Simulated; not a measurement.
# PdTeDy, PBE: a self-consistent calculation at fixed positions

Program: an electronic-structure code (development build), plane waves with its own PAW datasets. The cell is a known structure type with other elements put in, then strained and with its atoms displaced. It was generated, and needn't be a real material.

## Input

Lengths are in Å, energies in eV and positions fractional. Keys for the starting density, mixing and convergence are left out.

```yaml
crystal:
  lattice:
    - [-0.020706, 3.29877, 3.29006]
    - [3.344722, -0.016232, 3.285586]
    - [3.346772, 3.296346, -0.018282]
  atoms:
    - { symbol: Pd, position: [0.258826, 0.302028, 0.328915] }
    - { symbol: Te, position: [0.991149, 0.882179, 0.149879] }
    - { symbol: Dy, position: [0.477756, 0.532862, 0.554399] }
kpoints:
  mp_grid: { grid: [5, 5, 5], shift: [0.0, 0.0, 0.5] }
magnetization:
  spin_polarized: false
scf:
  occupations: { method: fermi_dirac }
  lower_state_search: "off"
hamiltonian:
  pseudopotentials: { kind: paw }
  xc: pbe
basis:
  ecutwfc: 420
```

## Result

- Free energy: -24556.1191 eV per cell, -8185.3730 eV per atom (its zero depends on the PAW datasets)
- Energy extrapolated to zero smearing: -24555.7220 eV per cell
- Valence electrons: 54
- k-points at the start of the run: 63
- Spin: not polarised

Electrons near each atom are the smooth valence density's integral over a sphere (radii in Å: Pd 1.40, Te 1.40, Dy 1.40). The spheres may overlap, only waves up to 11 Å⁻¹ are summed, and the values aren't ionic charges.

| Atom | Electrons |
|---|---|
| Pd 1 | 17.70 |
| Te 2 | 14.46 |
| Dy 3 | 18.08 |

Long-wave Fourier components of the smooth valence density, as its integral over the cell times exp(-iG·r), in electrons:

| h k l | d, Å | Re | Im |
|---|---|---|---|
| 1 0 0 | 3.843 | -4.06 | -15.1 |
| 0 0 1 | 3.840 | -13.8 | -16.3 |
| 0 1 0 | 3.837 | -10.5 | -2.30 |
| 1 1 1 | 3.812 | 8.20 | 12.9 |
| 0 1 1 | 3.356 | 13.2 | 0.10 |
| 1 0 1 | 3.306 | 9.01 | -4.03 |
| 1 1 0 | 3.297 | 8.99 | 11.0 |
| 1 -1 0 | 2.362 | 24.5 | 1.47 |
| 1 0 -1 | 2.360 | 21.6 | 14.9 |
| 1 1 2 | 2.348 | 12.8 | -22.5 |
| 1 2 1 | 2.344 | 17.7 | -10.5 |
| 0 1 -1 | 2.339 | 18.5 | 10.1 |
| 2 1 1 | 2.329 | 22.5 | -10.7 |
| 1 -1 -1 | 2.024 | -6.25 | 1.28 |

This state isn't known to be the ground state.
